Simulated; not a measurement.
# Rh4S7Se, PBE: a self-consistent calculation at fixed positions

Program: an electronic-structure code (development build), plane waves with its own PAW datasets. The cell is a crystal's, with a point defect. It was generated, and needn't be a real material.

## Input

Lengths are in Å, energies in eV and positions fractional. Keys for the starting density, mixing and convergence are left out.

```yaml
crystal:
  lattice:
    - [5.53485, 0.050061, 0.05591]
    - [0.050061, 5.766111, -0.009874]
    - [0.05591, -0.009874, 5.555504]
  atoms:
    - { symbol: Rh, position: [0.005937, 0.002772, 0.003738] }
    - { symbol: Rh, position: [0.496284, 0.007291, 0.503703] }
    - { symbol: Rh, position: [0.487369, 0.499359, 0.006936] }
    - { symbol: Rh, position: [0.996033, 0.505626, 0.505326] }
    - { symbol: S, position: [0.385439, 0.388633, 0.368198] }
    - { symbol: Se, position: [0.115062, 0.606345, 0.886751] }
    - { symbol: S, position: [0.899538, 0.119531, 0.624996] }
    - { symbol: S, position: [0.626076, 0.883326, 0.088563] }
    - { symbol: S, position: [0.621168, 0.615621, 0.608635] }
    - { symbol: S, position: [0.880318, 0.401711, 0.116277] }
    - { symbol: S, position: [0.107872, 0.897628, 0.377324] }
    - { symbol: S, position: [0.403028, 0.128189, 0.883603] }
kpoints:
  mp_grid: { grid: [3, 3, 3], shift: [0.5, 0.5, 0.0] }
magnetization:
  spin_polarized: false
scf:
  occupations: { method: fermi_dirac, width: 0.0142 }
  lower_state_search: "off"
hamiltonian:
  pseudopotentials: { kind: paw }
  xc: pbe
basis:
  ecutwfc: 420
```

## Result

- Free energy: -37397.8377 eV per cell, -3116.4865 eV per atom (its zero depends on the PAW datasets)
- Energy extrapolated to zero smearing: -37397.8343 eV per cell
- Valence electrons: 126
- k-points at the start of the run: 14
- Spin: not polarised

Electrons near each atom are the smooth valence density's integral over a sphere (radii in Å: Rh 1.40, S 1.32, Se 1.40). The spheres may overlap, only waves up to 11 Å⁻¹ are summed, and the values aren't ionic charges.

| Atom | Electrons |
|---|---|
| Rh 1 | 16.79 |
| Rh 2 | 16.54 |
| Rh 3 | 16.95 |
| Rh 4 | 16.79 |
| S 5 | 5.65 |
| Se 6 | 15.66 |
| S 7 | 5.59 |
| S 8 | 5.58 |
| S 9 | 5.58 |
| S 10 | 5.67 |
| S 11 | 5.63 |
| S 12 | 5.66 |

Long-wave Fourier components of the smooth valence density, as its integral over the cell times exp(-iG·r), in electrons:

| h k l | d, Å | Re | Im |
|---|---|---|---|
| 0 1 0 | 5.765 | -8.03 | 5.00 |
| 0 0 1 | 5.555 | 8.05 | 6.08 |
| 1 0 0 | 5.533 | 7.33 | -7.15 |
| 1 1 0 | 4.028 | -2.16 | 9.90 |
| 0 1 -1 | 4.008 | -2.03 | 8.03 |
| 0 1 1 | 3.993 | -8.84 | 0.32 |
| 1 0 1 | 3.960 | 7.81 | -0.94 |
| 1 -1 0 | 3.957 | -7.93 | -0.71 |
| 1 0 -1 | 3.881 | 1.25 | -9.99 |
| 1 1 1 | 3.280 | 29.2 | 4.63 |
| 1 -1 1 | 3.249 | 28.3 | -4.88 |
| 1 1 -1 | 3.242 | 39.7 | 10.4 |
| 1 -1 -1 | 3.197 | 29.9 | 10.1 |
| 0 2 0 | 2.883 | 46.2 | -10.0 |

This state isn't known to be the ground state.
